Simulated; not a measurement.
# Sr2TlAu, r2SCAN: a self-consistent calculation at fixed positions

Program: an electronic-structure code (development build), plane waves with its own PAW datasets. The cell is a known structure type with other elements put in, then strained and with its atoms displaced. It was generated, and needn't be a real material.

## Input

Lengths are in Å, energies in eV and positions fractional. Keys for the starting density, mixing and convergence are left out.

```yaml
crystal:
  lattice:
    - [0.035932, 3.69298, 3.735754]
    - [3.86535, -0.015505, 3.78719]
    - [3.718344, 3.597411, 0.131501]
  atoms:
    - { symbol: Sr, position: [0.251803, 0.300078, 0.244928] }
    - { symbol: Sr, position: [0.544186, 0.544073, 0.409821] }
    - { symbol: Tl, position: [0.950882, 0.064661, 0.96435] }
    - { symbol: Au, position: [0.743815, 0.739362, 0.756787] }
kpoints:
  mp_grid: { grid: [4, 4, 4], shift: [0.0, 0.0, 0.0] }
magnetization:
  spin_polarized: false
scf:
  occupations: { method: fermi_dirac }
  lower_state_search: "off"
hamiltonian:
  pseudopotentials: { kind: paw }
  xc: r2scan
basis:
  ecutwfc: 500
```

## Result

- Free energy: -31732.9392 eV per cell, -7933.2348 eV per atom (its zero depends on the PAW datasets)
- Energy extrapolated to zero smearing: -31732.9286 eV per cell
- Valence electrons: 52
- k-points at the start of the run: 36
- Spin: not polarised

Electrons near each atom are the smooth valence density's integral over a sphere (radii in Å: Sr 1.40, Tl 1.40, Au 1.40). The spheres may overlap, only waves up to 11 Å⁻¹ are summed, and the values aren't ionic charges.

| Atom | Electrons |
|---|---|
| Sr 1 | 8.18 |
| Sr 2 | 8.21 |
| Tl 3 | 11.46 |
| Au 4 | 17.86 |

Long-wave Fourier components of the smooth valence density, as its integral over the cell times exp(-iG·r), in electrons:

| h k l | d, Å | Re | Im |
|---|---|---|---|
| 0 1 0 | 4.358 | -0.55 | 6.90 |
| 1 1 1 | 4.336 | 5.76 | -7.69 |
| 1 0 0 | 4.283 | 2.08 | 13.1 |
| 0 0 1 | 4.137 | 4.53 | 7.12 |
| 0 1 1 | 3.769 | -5.48 | 1.43 |
| 1 1 0 | 3.692 | -5.79 | -3.46 |
| 1 0 1 | 3.651 | -6.64 | 5.79 |
| 1 2 1 | 2.705 | 23.6 | -3.64 |
| 1 -1 0 | 2.664 | 22.6 | 4.78 |
| 2 1 1 | 2.626 | 22.8 | 1.36 |
| 1 1 2 | 2.583 | 22.2 | 3.20 |
| 1 0 -1 | 2.575 | 21.8 | -1.62 |
| 0 1 -1 | 2.567 | 20.5 | -6.24 |
| 0 2 1 | 2.308 | 3.44 | -8.75 |

This state isn't known to be the ground state.
